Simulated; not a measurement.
# SnS, r2SCANh: a self-consistent calculation at fixed positions

Program: an electronic-structure code (development build), plane waves with its own PAW datasets. The cell is a known structure type with other elements put in, at an estimated volume. It was generated, and needn't be a real material.

## Input

Lengths are in Å, energies in eV and positions fractional. Keys for the starting density, mixing and convergence are left out.

```yaml
crystal:
  lattice:
    - [0.0, 2.832546, 2.832546]
    - [2.832546, 0.0, 2.832546]
    - [2.832546, 2.832546, 0.0]
  atoms:
    - { symbol: Sn, position: [0.0, 0.0, 0.0] }
    - { symbol: S, position: [0.5, 0.5, 0.5] }
kpoints:
  mp_grid: { grid: [3, 3, 3], shift: [0, 0, 0] }
magnetization:
  spin_polarized: false
scf:
  occupations: { method: fermi_dirac, width: 0.043 }
hamiltonian:
  pseudopotentials: { kind: paw }
  xc: r2scanh
basis:
  ecutwfc: 500
```

## Result

The hybrid ran on the mesh above. Its free energy and density were then corrected to a 6×6×6 mesh, by adding the change that an r2SCAN run showed between the two meshes.

- Free energy: -6945.0098 eV per cell, -3472.5049 eV per atom (its zero depends on the PAW datasets)
- Valence electrons: 20
- k-points at the start of the run: 4
- Spin: not polarised

Electrons near each atom are the smooth valence density's integral over a sphere (radii in Å: Sn 1.40, S 1.32). The spheres may overlap, only waves up to 11 Å⁻¹ are summed, and the values aren't ionic charges.

| Atom | Electrons |
|---|---|
| Sn 1 | 12.06 |
| S 2 | 5.32 |

Long-wave Fourier components of the smooth valence density, as its integral over the cell times exp(-iG·r), in electrons:

| h k l | d, Å | Re | Im |
|---|---|---|---|
| 0 0 1 | 3.271 | 5.66 | 0.00 |
| 0 1 0 | 3.271 | 5.66 | 0.00 |
| 1 0 0 | 3.271 | 5.66 | 0.00 |
| 1 1 1 | 3.271 | 5.66 | 0.00 |
| 0 1 1 | 2.833 | 10.1 | 0.00 |
| 1 0 1 | 2.833 | 10.1 | 0.00 |
| 1 1 0 | 2.833 | 10.1 | 0.00 |
| 0 1 -1 | 2.003 | 6.02 | 0.00 |
| 1 0 -1 | 2.003 | 6.02 | 0.00 |
| 1 1 2 | 2.003 | 6.02 | 0.00 |
| 1 2 1 | 2.003 | 6.02 | 0.00 |
| 1 -1 0 | 2.003 | 6.02 | 0.00 |
| 2 1 1 | 2.003 | 6.02 | 0.00 |
| 0 1 2 | 1.708 | 3.93 | 0.00 |

This state isn't known to be the ground state.
